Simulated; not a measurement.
# Au4Se8Na4, PBE: a self-consistent calculation at fixed positions

Program: an electronic-structure code (development build), plane waves with its own PAW datasets. The cell matches entry 1510244 of the Crystallography Open Database, at 0.990 times its volume per atom.

## Input

Lengths are in Å, energies in eV and positions fractional. Keys for the starting density, mixing and convergence are left out.

```yaml
crystal:
  lattice:
    - [6.967371, 0.0, 0.0]
    - [0.0, 8.345697, 0.0]
    - [-1.76039, 0.0, 6.465922]
  atoms:
    - { symbol: Au, position: [0.2176, 0.6311, 0.0087] }
    - { symbol: Au, position: [0.7824, 0.1311, 0.4913] }
    - { symbol: Au, position: [0.7824, 0.3689, 0.9913] }
    - { symbol: Au, position: [0.2176, 0.8689, 0.5087] }
    - { symbol: Se, position: [0.4157, 0.8314, 0.2506] }
    - { symbol: Se, position: [0.5843, 0.3314, 0.2494] }
    - { symbol: Se, position: [0.5843, 0.1686, 0.7494] }
    - { symbol: Se, position: [0.4157, 0.6686, 0.7506] }
    - { symbol: Na, position: [0.275, 0.366, 0.488] }
    - { symbol: Na, position: [0.725, 0.866, 0.012] }
    - { symbol: Na, position: [0.725, 0.634, 0.512] }
    - { symbol: Na, position: [0.275, 0.134, 0.988] }
    - { symbol: Se, position: [0.9795, 0.5764, 0.2122] }
    - { symbol: Se, position: [0.0205, 0.0764, 0.2878] }
    - { symbol: Se, position: [0.0205, 0.4236, 0.7878] }
    - { symbol: Se, position: [0.9795, 0.9236, 0.7122] }
kpoints:
  mp_grid: { grid: [3, 2, 3], shift: [0.0, 0.0, 0.0] }
magnetization:
  spin_polarized: false
scf:
  occupations: { method: fermi_dirac }
  lower_state_search: "off"
hamiltonian:
  pseudopotentials: { kind: paw }
  xc: pbe
basis:
  ecutwfc: 420
```

## Result

- Free energy: -102303.6110 eV per cell, -6393.9757 eV per atom (its zero depends on the PAW datasets)
- Energy extrapolated to zero smearing: -102303.6084 eV per cell
- Valence electrons: 240
- k-points at the start of the run: 10
- Spin: not polarised

Electrons near each atom are the smooth valence density's integral over a sphere (radii in Å: Au 1.40, Se 1.40, Na 1.40). The spheres may overlap, only waves up to 11 Å⁻¹ are summed, and the values aren't ionic charges.

| Atom | Electrons |
|---|---|
| Au 1 | 18.00 |
| Au 2 | 18.00 |
| Au 3 | 18.00 |
| Au 4 | 18.00 |
| Se 5 | 15.09 |
| Se 6 | 15.09 |
| Se 7 | 15.09 |
| Se 8 | 15.09 |
| Na 9 | 8.26 |
| Na 10 | 8.26 |
| Na 11 | 8.26 |
| Na 12 | 8.26 |
| Se 13 | 15.11 |
| Se 14 | 15.11 |
| Se 15 | 15.11 |
| Se 16 | 15.11 |

Long-wave Fourier components of the smooth valence density, as the integral over the cell of the density times exp(-iG·r), in electrons:

| h k l | d, Å | Re | Im |
|---|---|---|---|
| 1 0 0 | 6.723 | 16.1 | 0.00 |
| 1 1 0 | 5.235 | 43.9 | 0.00 |
| 1 -1 0 | 5.235 | -43.9 | 0.00 |
| 0 1 1 | 5.111 | -33.7 | 0.00 |
| 0 1 -1 | 5.111 | -33.7 | 0.00 |
| 1 1 -1 | 4.549 | -7.01 | 0.00 |
| 1 -1 -1 | 4.549 | -7.01 | 0.00 |
| 0 2 0 | 4.173 | -5.09 | 0.00 |
| 1 1 1 | 3.714 | -34.6 | 0.00 |
| 1 -1 1 | 3.714 | -34.6 | 0.00 |
| 1 2 0 | 3.545 | 48.4 | 0.00 |
| 1 -2 0 | 3.545 | 48.4 | 0.00 |
| 0 2 1 | 3.506 | 2.02 | 0.00 |
| 0 2 -1 | 3.506 | -2.02 | 0.00 |

This state isn't known to be the ground state.
